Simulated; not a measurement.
# N4Ru2, PBE +U with spin-orbit coupling: a self-consistent calculation at fixed positions

Program: an electronic-structure code (development build), plane waves with its own PAW datasets. The cell is a known structure type with other elements put in, at an estimated volume. It was generated, and needn't be a real material.

## Input

Lengths are in Å, energies in eV and positions fractional. Keys for the starting density, mixing and convergence are left out.

```yaml
crystal:
  lattice:
    - [2.539448, 0.0, 0.0]
    - [1.269724, -4.477232, 0.0]
    - [0.0, 0.0, -3.990389]
  atoms:
    - { symbol: "N", position: [0.4299, 0.1402, 0.8833] }
    - { symbol: "N", position: [0.5701, 0.8598, 0.3833] }
    - { symbol: "N", position: [0.298, 0.404, 0.1997] }
    - { symbol: "N", position: [0.702, 0.596, 0.6997] }
    - { symbol: Ru, position: [0.09314, 0.81372, 0.0], spin: 2, spin_axis: [0.0, 0.0, -1.0] }
    - { symbol: Ru, position: [0.90686, 0.18628, 0.5], spin: 2, spin_axis: [0.0, 0.0, -1.0] }
kpoints:
  mp_grid: { grid: [7, 4, 5], shift: [0.5, 0.5, 0.0] }
magnetization:
  noncollinear: true
  spin_orbit: true
scf:
  occupations: { method: fermi_dirac }
hamiltonian:
  pseudopotentials: { kind: paw_fr }
  xc: pbe
  hubbard:
    projectors: all-electron-ortho-atomic
    sites: [{ species: Ru, l: d, u_eff: 3.3 }]
basis:
  ecutwfc: 420
```

## Result

- Free energy: -13280.6973 eV per cell, -2213.4496 eV per atom (its zero depends on the PAW datasets)
- Energy extrapolated to zero smearing: -13280.6671 eV per cell
- Valence electrons: 52
- k-points at the start of the run: 70
- Spin: spinor wavefunctions, with every site's spin moment under 0.01 μB

Electrons near each atom are the smooth valence density's integral over a sphere (radii in Å: N 1.02, Ru 1.40). The spheres may overlap, only waves up to 11 Å⁻¹ are summed, and the values aren't ionic charges.

| Atom | Electrons |
|---|---|
| N 1 | 5.18 |
| N 2 | 5.18 |
| N 3 | 4.98 |
| N 4 | 4.98 |
| Ru 5 | 16.71 |
| Ru 6 | 16.71 |

Eigenvalues of the Hubbard occupation matrices (spin and orbital together):

- Ru 5 4d: 0.51 0.51 0.53 0.53 0.59 0.59 0.85 0.85 0.87 0.87
- Ru 6 4d: 0.51 0.51 0.53 0.53 0.59 0.59 0.85 0.85 0.87 0.87

Long-wave Fourier components of the smooth valence density, as its integral over the cell times exp(-iG·r), in electrons:

| h k l | d, Å | Re | Im |
|---|---|---|---|
| 0 1 0 | 4.477 | 8.15 | 0.00 |
| 0 1 1 | 2.979 | -0.16 | 12.7 |
| 0 1 -1 | 2.979 | 0.16 | 12.7 |
| 1 0 0 | 2.443 | 6.47 | 0.00 |
| 1 1 0 | 2.443 | 6.47 | 0.00 |
| 0 2 0 | 2.239 | -8.76 | 0.00 |
| 1 0 1 | 2.084 | -2.64 | -9.45 |
| 1 0 -1 | 2.084 | 2.64 | -9.45 |
| 1 1 1 | 2.084 | 2.64 | 9.45 |
| 1 1 -1 | 2.084 | -2.64 | 9.45 |
| 0 0 2 | 1.995 | 8.49 | 1.69 |
| 0 2 1 | 1.952 | 6.17 | 6.20 |
| 0 2 -1 | 1.952 | -6.17 | 6.20 |
| 1 2 0 | 1.934 | -0.06 | 0.00 |

This state isn't known to be the ground state.
